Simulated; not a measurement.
# LiF2, a composed functional: a self-consistent calculation at fixed positions

Program: an electronic-structure code (development build), plane waves with its own PAW datasets. The system is an isolated atom, molecule or cluster in a periodic box.

## Input

Lengths are in Å, energies in eV and positions fractional. Keys for the starting density, mixing and convergence are left out.

```yaml
crystal:
  lattice:
    - [13.140186, 0.0, 0.0]
    - [0.0, 13.140186, 0.0]
    - [0.0, 0.0, 13.140186]
  atoms:
    - { symbol: Li, position: [0.5, 0.5, 0.5] }
    - { symbol: F, position: [0.606792577, 0.5, 0.57408527] }
    - { symbol: F, position: [0.393207423, 0.5, 0.57408527] }
kpoints:
  mp_grid: { grid: [1, 1, 1], shift: [0.0, 0.0, 0.0] }
magnetization:
  spin_polarized: true
scf:
  occupations: { method: fermi_dirac }
hamiltonian:
  pseudopotentials: { kind: paw }
  xc: { exchange: r2scan, correlation: pbe }
basis:
  ecutwfc: 500
```

## Result

- Free energy: -1822.6402 eV per cell, -607.5467 eV per atom (its zero depends on the PAW datasets)
- Energy extrapolated to zero smearing: -1822.6237 eV per cell
- Valence electrons: 17
- k-points at the start of the run: 1
- Spin: collinear
- Total spin moment of the cell: about -1.0 μB

Electrons near each atom are the smooth valence density's integral over a sphere (radii in Å: Li 1.40, F 0.96). The spheres may overlap, only waves up to 11 Å⁻¹ are summed, and the values aren't ionic charges. The spin moments are the program's own, from other spheres that don't overlap.

| Atom | Electrons | Spin moment, μB |
|---|---|---|
| Li 1 | 4.06 | 0.00 |
| F 2 | 6.54 | -0.44 |
| F 3 | 6.54 | -0.44 |

Long-wave Fourier components of the smooth valence density, as its integral over the cell times exp(-iG·r), in electrons:

| h k l | d, Å | Re | Im |
|---|---|---|---|
| 0 0 1 | 13.140 | -15.2 | 6.53 |
| 0 1 0 | 13.140 | -16.7 | 0.00 |
| 1 0 0 | 13.140 | -13.6 | 0.00 |
| 0 1 1 | 9.291 | 14.9 | -6.42 |
| 0 1 -1 | 9.291 | 14.9 | 6.42 |
| 1 0 1 | 9.291 | 12.2 | -5.04 |
| 1 0 -1 | 9.291 | 12.2 | 5.04 |
| 1 1 0 | 9.291 | 13.4 | 0.00 |
| 1 -1 0 | 9.291 | 13.4 | 0.00 |
| 1 1 1 | 7.587 | -12.0 | 4.95 |
| 1 1 -1 | 7.587 | -12.0 | -4.95 |
| 1 -1 1 | 7.587 | -12.0 | 4.95 |
| 1 -1 -1 | 7.587 | -12.0 | -4.95 |
| 0 0 2 | 6.570 | 10.4 | -11.1 |

This state isn't known to be the ground state.
